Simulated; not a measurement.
# Cr2Gd2, r2SCAN with spin-orbit coupling: a self-consistent calculation at fixed positions

Program: an electronic-structure code (development build), plane waves with its own PAW datasets. The cell is a known structure type with other elements put in, at an estimated volume. It was generated, and needn't be a real material.

## Input

Lengths are in Å, energies in eV and positions fractional. Keys for the starting density, mixing and convergence are left out.

```yaml
crystal:
  lattice:
    - [2.725817, 2.725817, 5.451634]
    - [5.451634, 2.725817, 2.725817]
    - [2.725817, 5.451634, 2.725817]
  atoms:
    - { symbol: Cr, position: [0.0, 0.0, 0.0], spin: 3, spin_axis: [0.01621, -0.76219, 0.64715] }
    - { symbol: Cr, position: [0.5, 0.5, 0.5], spin: 3, spin_axis: [0.01621, -0.76219, 0.64715] }
    - { symbol: Gd, position: [0.25, 0.25, 0.25], spin: 7, spin_axis: [0.01621, -0.76219, 0.64715] }
    - { symbol: Gd, position: [0.75, 0.75, 0.75], spin: 7, spin_axis: [0.01621, -0.76219, 0.64715] }
kpoints:
  mp_grid: { grid: [6, 6, 6], shift: [0.5, 0.5, 0.5] }
magnetization:
  noncollinear: true
  spin_orbit: true
scf:
  occupations: { method: fermi_dirac, width: 0.1414 }
hamiltonian:
  pseudopotentials: { kind: paw_fr }
  xc: r2scan
basis:
  ecutwfc: 500
```

## Result

- Free energy: -25413.8449 eV per cell, -6353.4612 eV per atom (its zero depends on the PAW datasets)
- Energy extrapolated to zero smearing: -25413.7453 eV per cell
- Valence electrons: 64
- k-points at the start of the run: 108
- Spin: spinor wavefunctions
- Total spin moment of the cell: about (0.4, -16.9, 14.4) μB

Electrons near each atom are the smooth valence density's integral over a sphere (radii in Å: Cr 1.40, Gd 1.40). The spheres may overlap, only waves up to 11 Å⁻¹ are summed, and the values aren't ionic charges. The spin moments are the program's own, under a smooth weight round each atom that overlaps its neighbours', so an atom can show some of a neighbour's spin and they needn't add up to the total.

| Atom | Electrons | Spin moment (x, y, z), μB |
|---|---|---|
| Cr 1 | 13.41 | 0.05, -2.52, 2.14 |
| Cr 2 | 13.41 | 0.05, -2.52, 2.14 |
| Gd 3 | 16.02 | 0.11, -5.26, 4.46 |
| Gd 4 | 16.02 | 0.11, -5.26, 4.46 |

Long-wave Fourier components of the smooth valence density, as its integral over the cell times exp(-iG·r), in electrons:

| h k l | d, Å | Re | Im |
|---|---|---|---|
| 1 0 1 | 3.147 | -2.25 | 0.00 |
| 2 2 2 | 3.147 | -2.25 | 0.00 |
| 0 1 1 | 3.147 | -2.25 | 0.00 |
| 1 1 0 | 3.147 | -2.25 | 0.00 |
| 1 1 2 | 2.726 | 36.4 | 0.00 |
| 2 1 1 | 2.726 | 36.4 | 0.00 |
| 1 2 1 | 2.726 | 36.4 | 0.00 |
| 3 2 3 | 1.927 | 25.2 | 0.00 |
| 0 1 -1 | 1.927 | 25.2 | 0.00 |
| 1 0 -1 | 1.927 | 25.2 | 0.00 |
| 1 -1 0 | 1.927 | 25.2 | 0.00 |
| 2 3 3 | 1.927 | 25.2 | 0.00 |
| 3 3 2 | 1.927 | 25.2 | 0.00 |
| 1 2 3 | 1.644 | 1.53 | 0.00 |

This state isn't known to be the ground state.
